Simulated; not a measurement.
# Na4Sb4O11, a composed functional: a self-consistent calculation at fixed positions

Program: an electronic-structure code (development build), plane waves with its own PAW datasets. The cell is a crystal's, with a point defect. It was generated, and needn't be a real material.

## Input

Lengths are in Å, energies in eV and positions fractional. Keys for the starting density, mixing and convergence are left out.

```yaml
crystal:
  lattice:
    - [5.429741, 3.188093, -5.382816]
    - [-2.637448, 4.536687, -0.064175]
    - [2.761019, 1.509338, 5.38006]
  atoms:
    - { symbol: Na, position: [0.361427, 0.010434, 0.283877] }
    - { symbol: Na, position: [0.859381, 0.495122, 0.780014] }
    - { symbol: Na, position: [0.138496, 0.50322, 0.212755] }
    - { symbol: Na, position: [0.639047, 0.99916, 0.721319] }
    - { symbol: Sb, position: [0.162994, 0.004396, 0.678444] }
    - { symbol: Sb, position: [0.658065, 0.499151, 0.17453] }
    - { symbol: Sb, position: [0.33672, 0.492667, 0.820686] }
    - { symbol: Sb, position: [0.841684, 0.005003, 0.32304] }
    - { symbol: O, position: [0.260486, 0.296357, 0.551002] }
    - { symbol: O, position: [0.758498, 0.804367, 0.049373] }
    - { symbol: O, position: [0.072299, 0.885103, 0.360544] }
    - { symbol: O, position: [0.578499, 0.384748, 0.865367] }
    - { symbol: O, position: [0.371807, 0.823942, 0.670546] }
    - { symbol: O, position: [0.239944, 0.20344, 0.950062] }
    - { symbol: O, position: [0.739596, 0.700465, 0.453608] }
    - { symbol: O, position: [0.425244, 0.623019, 0.135733] }
    - { symbol: O, position: [0.929489, 0.123135, 0.633619] }
    - { symbol: O, position: [0.121793, 0.687456, 0.830176] }
    - { symbol: O, position: [0.628008, 0.18763, 0.334115] }
kpoints:
  mp_grid: { grid: [3, 4, 3], shift: [0.0, 0.5, 0.0] }
magnetization:
  spin_polarized: false
scf:
  occupations: { method: fermi_dirac }
  lower_state_search: "off"
hamiltonian:
  pseudopotentials: { kind: paw }
  xc: { exchange: { slater: 0.64, rpw86: 0.36 }, correlation: pbe }
basis:
  ecutwfc: 420
```

## Result

- Free energy: -37483.8792 eV per cell, -1972.8357 eV per atom (its zero depends on the PAW datasets)
- Energy extrapolated to zero smearing: -37483.8771 eV per cell
- Valence electrons: 162
- k-points at the start of the run: 18
- Spin: not polarised

Electrons near each atom are the smooth valence density's integral over a sphere (radii in Å: Na 1.40, Sb 1.40, O 0.95). The spheres may overlap, only waves up to 11 Å⁻¹ are summed, and the values aren't ionic charges.

| Atom | Electrons |
|---|---|
| Na 1 | 8.38 |
| Na 2 | 8.39 |
| Na 3 | 8.32 |
| Na 4 | 8.39 |
| Sb 5 | 13.98 |
| Sb 6 | 13.72 |
| Sb 7 | 13.83 |
| Sb 8 | 13.71 |
| O 9 | 5.73 |
| O 10 | 5.67 |
| O 11 | 5.69 |
| O 12 | 5.68 |
| O 13 | 5.70 |
| O 14 | 5.73 |
| O 15 | 5.66 |
| O 16 | 5.68 |
| O 17 | 5.70 |
| O 18 | 5.69 |
| O 19 | 5.71 |

Long-wave Fourier components of the smooth valence density, as its integral over the cell times exp(-iG·r), in electrons:

| h k l | d, Å | Re | Im |
|---|---|---|---|
| 1 0 0 | 8.152 | -3.85 | -4.23 |
| 0 0 1 | 6.132 | -2.47 | 5.32 |
| 1 0 -1 | 5.380 | -35.8 | -5.18 |
| 0 1 0 | 5.246 | 2.71 | 2.94 |
| 1 0 1 | 4.530 | 8.09 | 1.46 |
| 1 1 0 | 4.426 | 10.3 | 4.36 |
| 1 -1 0 | 4.397 | 17.7 | -2.41 |
| 2 0 0 | 4.076 | -32.1 | -5.47 |
| 0 1 -1 | 4.031 | -35.9 | 4.88 |
| 0 1 1 | 3.943 | -26.9 | 0.92 |
| 1 1 -1 | 3.802 | -5.56 | 2.99 |
| 1 -1 -1 | 3.712 | 3.40 | 3.48 |
| 2 0 -1 | 3.711 | 3.71 | -2.27 |
| 1 -1 1 | 3.450 | 0.83 | -4.36 |

This state isn't known to be the ground state.
